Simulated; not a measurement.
# Zr2Mg2F8, PBE: a self-consistent calculation at fixed positions

Program: an electronic-structure code (development build), plane waves with its own PAW datasets. The cell is a known structure type with other elements put in, then strained and with its atoms displaced. It was generated, and needn't be a real material.

## Input

Lengths are in Å, energies in eV and positions fractional. Keys for the starting density, mixing and convergence are left out.

```yaml
crystal:
  lattice:
    - [3.697784, 0.000254, 0.038258]
    - [1.848424, -6.8177, 0.054908]
    - [-0.054787, 0.027847, -5.279414]
  atoms:
    - { symbol: Zr, position: [0.338807, 0.321124, 0.959043] }
    - { symbol: Zr, position: [0.662463, 0.690644, 0.460772] }
    - { symbol: Mg, position: [0.908609, 0.17488, 0.404453] }
    - { symbol: Mg, position: [0.081002, 0.831462, 0.911527] }
    - { symbol: F, position: [0.842543, 0.332617, 0.679306] }
    - { symbol: F, position: [0.147347, 0.690854, 0.207473] }
    - { symbol: F, position: [0.030906, 0.931658, 0.574475] }
    - { symbol: F, position: [0.955846, 0.05934, 0.063052] }
    - { symbol: F, position: [0.799483, 0.401074, 0.227502] }
    - { symbol: F, position: [0.188451, 0.598312, 0.725926] }
    - { symbol: F, position: [0.422406, 0.175907, 0.370093] }
    - { symbol: F, position: [0.594569, 0.823306, 0.890601] }
kpoints:
  mp_grid: { grid: [5, 3, 4], shift: [0.0, 0.5, 0.0] }
magnetization:
  spin_polarized: false
scf:
  occupations: { method: fermi_dirac }
  lower_state_search: "off"
hamiltonian:
  pseudopotentials: { kind: paw }
  xc: pbe
basis:
  ecutwfc: 420
```

## Result

- Free energy: -18690.9733 eV per cell, -1557.5811 eV per atom (its zero depends on the PAW datasets)
- Energy extrapolated to zero smearing: -18690.7746 eV per cell
- Valence electrons: 100
- k-points at the start of the run: 31
- Spin: not polarised

Electrons near each atom are the smooth valence density's integral over a sphere (radii in Å: Zr 1.40, Mg 1.40, F 0.96). The spheres may overlap, only waves up to 11 Å⁻¹ are summed, and the values aren't ionic charges.

| Atom | Electrons |
|---|---|
| Zr 1 | 9.96 |
| Zr 2 | 9.96 |
| Mg 3 | 11.33 |
| Mg 4 | 11.59 |
| F 5 | 6.78 |
| F 6 | 6.79 |
| F 7 | 6.79 |
| F 8 | 6.82 |
| F 9 | 6.80 |
| F 10 | 6.79 |
| F 11 | 6.81 |
| F 12 | 6.81 |

Long-wave Fourier components of the smooth valence density, as its integral over the cell times exp(-iG·r), in electrons:

| h k l | d, Å | Re | Im |
|---|---|---|---|
| 0 1 0 | 6.817 | 2.30 | 0.88 |
| 0 0 1 | 5.278 | -0.15 | -0.80 |
| 0 1 -1 | 4.195 | 11.4 | 5.01 |
| 0 1 1 | 4.152 | -9.19 | 3.62 |
| 1 0 0 | 3.569 | 17.7 | 1.87 |
| 1 1 0 | 3.568 | 15.5 | 1.70 |
| 0 2 0 | 3.409 | -19.8 | 2.54 |
| 1 1 -1 | 2.988 | 4.50 | 12.1 |
| 1 0 -1 | 2.980 | -5.82 | -11.9 |
| 1 0 1 | 2.933 | 5.15 | -10.1 |
| 1 1 1 | 2.925 | -4.63 | 10.6 |
| 0 2 -1 | 2.877 | 16.2 | 13.4 |
| 1 -1 0 | 2.869 | 0.71 | -1.04 |
| 1 2 0 | 2.868 | 1.67 | 0.84 |

This state isn't known to be the ground state.
